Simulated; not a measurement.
# Mn2O2, r2SCAN: a self-consistent calculation at fixed positions

Program: an electronic-structure code (development build), plane waves with its own PAW datasets. The cell is a known structure type with other elements put in, at an estimated volume. It was generated, and needn't be a real material.

## Input

Lengths are in Å, energies in eV and positions fractional. Keys for the starting density, mixing and convergence are left out.

```yaml
crystal:
  lattice:
    - [4.37288533, 2.18644266, 2.18644266]
    - [2.18644266, 4.37288533, 2.18644266]
    - [2.18644266, 2.18644266, 4.37288533]
  atoms:
    - { symbol: Mn, position: [0.0, 0.0, 0.0], spin: 5.0 }
    - { symbol: Mn, position: [0.5, 0.5, 0.5], spin: -5.0 }
    - { symbol: O, position: [0.25, 0.25, 0.25] }
    - { symbol: O, position: [0.75, 0.75, 0.75] }
kpoints:
  mp_grid: { grid: [7, 7, 7], shift: [0.0, 0.0, 0.0] }
magnetization:
  spin_polarized: true
scf:
  occupations: { method: fermi_dirac }
hamiltonian:
  pseudopotentials: { kind: paw }
  xc: r2scan
basis:
  ecutwfc: 500
```

## Result

- Free energy: -8947.4305 eV per cell, -2236.8576 eV per atom (its zero depends on the PAW datasets)
- Energy extrapolated to zero smearing: -8947.4305 eV per cell
- Valence electrons: 42
- k-points at the start of the run: 44
- Spin: collinear
- Total spin moment of the cell: about 0.0 μB

Electrons near each atom are the smooth valence density's integral over a sphere (radii in Å: Mn 1.40, O 0.95). The spheres may overlap, only waves up to 11 Å⁻¹ are summed, and the values aren't ionic charges. The spin moments are the program's own, from other spheres that don't overlap.

| Atom | Electrons | Spin moment, μB |
|---|---|---|
| Mn 1 | 14.27 | 4.15 |
| Mn 2 | 14.27 | -4.15 |
| O 3 | 5.76 | 0.00 |
| O 4 | 5.76 | 0.00 |

Long-wave Fourier components of the smooth valence density, as its integral over the cell times exp(-iG·r), in electrons:

| h k l | d, Å | Re | Im |
|---|---|---|---|
| 0 1 1 | 2.525 | 10.6 | 0.00 |
| 1 0 1 | 2.525 | 10.6 | 0.00 |
| 1 1 0 | 2.525 | 10.6 | 0.00 |
| 2 2 2 | 2.525 | 10.6 | 0.00 |
| 1 1 2 | 2.186 | 23.4 | 0.00 |
| 1 2 1 | 2.186 | 23.4 | 0.00 |
| 2 1 1 | 2.186 | 23.4 | 0.00 |
| 0 1 -1 | 1.546 | 14.9 | 0.00 |
| 1 0 -1 | 1.546 | 14.9 | 0.00 |
| 1 -1 0 | 1.546 | 14.9 | 0.00 |
| 3 2 3 | 1.546 | 14.9 | 0.00 |
| 3 3 2 | 1.546 | 14.9 | 0.00 |
| 2 3 3 | 1.546 | 14.9 | 0.00 |
| 0 0 2 | 1.319 | 5.97 | 0.00 |

This state isn't known to be the ground state.
